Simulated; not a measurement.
# NiO2H2, HSE06: a self-consistent calculation at fixed positions

Program: an electronic-structure code (development build), plane waves with its own PAW datasets. The cell is strained, with displaced atoms. It was generated, and needn't be a real material.

## Input

Lengths are in Å, energies in eV and positions fractional. Keys for the starting density, mixing and convergence are left out.

```yaml
crystal:
  lattice:
    - [3.111667, -0.02002, 0.042492]
    - [-1.573171, 2.767309, 0.014785]
    - [0.062594, 0.061288, 4.698708]
  atoms:
    - { symbol: Ni, position: [0.998983, 0.005108, 0.00526], spin: 2.0 }
    - { symbol: O, position: [0.331191, 0.660643, 0.214544], spin: 0.0 }
    - { symbol: O, position: [0.67806, 0.331926, 0.791681], spin: 0.0 }
    - { symbol: H, position: [0.308158, 0.648702, 0.453295], spin: 0.0 }
    - { symbol: H, position: [0.662667, 0.328363, 0.565088], spin: 0.0 }
kpoints:
  mp_grid: { grid: [4, 4, 2], shift: [0, 0, 0] }
magnetization:
  spin_polarized: true
scf:
  occupations: { method: methfessel_paxton, width: 0.2795 }
hamiltonian:
  pseudopotentials: { kind: paw }
  xc: hse06
basis:
  ecutwfc: 420
```

## Result

The hybrid ran on the mesh above. Its free energy and density were then corrected to a 7×6×4 mesh, by adding the change that a PBE run showed between the two meshes.

- Free energy: -7004.2680 eV per cell, -1400.8536 eV per atom (its zero depends on the PAW datasets)
- Valence electrons: 32
- k-points at the start of the run: 20
- Spin: collinear
- Total spin moment of the cell: about 2.0 μB

Electrons near each atom are the smooth valence density's integral over a sphere (radii in Å: Ni 1.38, O 0.95, H 0.66). The spheres may overlap, only waves up to 11 Å⁻¹ are summed, and the values aren't ionic charges. The spin moments are the program's own, from other spheres that don't overlap.

| Atom | Electrons | Spin moment, μB |
|---|---|---|
| Ni 1 | 17.61 | 1.72 |
| O 2 | 5.78 | 0.07 |
| O 3 | 5.82 | 0.06 |
| H 4 | 0.74 | 0.00 |
| H 5 | 0.83 | 0.00 |

Long-wave Fourier components of the smooth valence density, as its integral over the cell times exp(-iG·r), in electrons:

| h k l | d, Å | Re | Im |
|---|---|---|---|
| 0 0 1 | 4.696 | 16.9 | -0.49 |
| 0 1 0 | 2.756 | 8.09 | -0.56 |
| 1 -1 0 | 2.725 | 7.97 | 0.71 |
| 1 0 0 | 2.694 | 8.53 | 0.17 |
| 0 1 1 | 2.405 | 18.0 | -0.76 |
| 1 0 1 | 2.374 | 4.72 | 0.02 |
| 1 -1 1 | 2.368 | 17.7 | -0.34 |
| 0 1 -1 | 2.350 | 4.92 | -0.27 |
| 0 0 2 | 2.348 | 5.66 | -0.58 |
| 1 -1 -1 | 2.346 | 4.91 | 1.09 |
| 1 0 -1 | 2.301 | 17.6 | 0.48 |
| 0 1 2 | 1.811 | 13.5 | -0.98 |
| 1 0 2 | 1.803 | 9.79 | -0.58 |
| 1 -1 2 | 1.788 | 13.3 | -0.60 |

This state isn't known to be the ground state.
